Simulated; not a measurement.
# CsF6Nb, B3LYP: a self-consistent calculation at fixed positions

Program: an electronic-structure code (development build), plane waves with its own PAW datasets. The cell is strained, with displaced atoms. It was generated, and needn't be a real material.

## Input

Lengths are in Å, energies in eV and positions fractional. Keys for the starting density, mixing and convergence are left out.

```yaml
crystal:
  lattice:
    - [3.924937, 2.269818, 2.713069]
    - [-4.012541, 2.3034, 2.81168]
    - [-0.014719, -4.543859, 2.737872]
  atoms:
    - { symbol: Cs, position: [0.014161, 0.023349, 0.99241] }
    - { symbol: F, position: [0.203276, 0.570903, 0.318848] }
    - { symbol: F, position: [0.293812, 0.21274, 0.580633] }
    - { symbol: F, position: [0.589538, 0.308651, 0.217615] }
    - { symbol: F, position: [0.781922, 0.407592, 0.689146] }
    - { symbol: F, position: [0.704358, 0.79899, 0.417235] }
    - { symbol: F, position: [0.40142, 0.679335, 0.78396] }
    - { symbol: Nb, position: [0.510399, 0.490062, 0.494366] }
kpoints:
  mp_grid: { grid: [2, 2, 2], shift: [0, 0, 0] }
magnetization:
  spin_polarized: false
scf:
  occupations: { method: fermi_dirac }
hamiltonian:
  pseudopotentials: { kind: paw }
  xc: b3lyp
basis:
  ecutwfc: 420
```

## Result

The hybrid ran on the mesh above. Its free energy and density were then corrected to a 4×4×4 mesh, by adding the change that a BLYP run showed between the two meshes.

- Free energy: -15124.9735 eV per cell, -1890.6217 eV per atom (its zero depends on the PAW datasets)
- Valence electrons: 64
- k-points at the start of the run: 8
- Spin: not polarised

Electrons near each atom are the smooth valence density's integral over a sphere (radii in Å: Cs 1.40, F 0.96, Nb 1.40). The spheres may overlap, only waves up to 11 Å⁻¹ are summed, and the values aren't ionic charges.

| Atom | Electrons |
|---|---|
| Cs 1 | 6.68 |
| F 2 | 6.77 |
| F 3 | 6.77 |
| F 4 | 6.82 |
| F 5 | 6.82 |
| F 6 | 6.74 |
| F 7 | 6.76 |
| Nb 8 | 12.58 |

Long-wave Fourier components of the smooth valence density, as its integral over the cell times exp(-iG·r), in electrons:

| h k l | d, Å | Re | Im |
|---|---|---|---|
| 0 1 0 | 5.356 | -16.8 | -2.49 |
| 0 0 1 | 5.246 | -17.6 | 0.00 |
| 1 0 0 | 5.221 | -15.0 | -0.17 |
| 1 -1 0 | 3.968 | 12.5 | -0.03 |
| 0 1 -1 | 3.964 | 12.8 | 0.01 |
| 1 0 -1 | 3.935 | 10.7 | -0.97 |
| 0 1 1 | 3.563 | 12.2 | 0.28 |
| 1 1 0 | 3.545 | 12.6 | 0.45 |
| 1 0 1 | 3.504 | 12.6 | -0.48 |
| 1 -1 -1 | 3.179 | -8.71 | 0.70 |
| 1 1 -1 | 3.164 | -8.81 | -2.94 |
| 1 -1 1 | 3.150 | -9.65 | 0.40 |
| 1 1 1 | 2.753 | 21.1 | 0.30 |
| 0 2 0 | 2.678 | -2.65 | 0.89 |

This state isn't known to be the ground state.
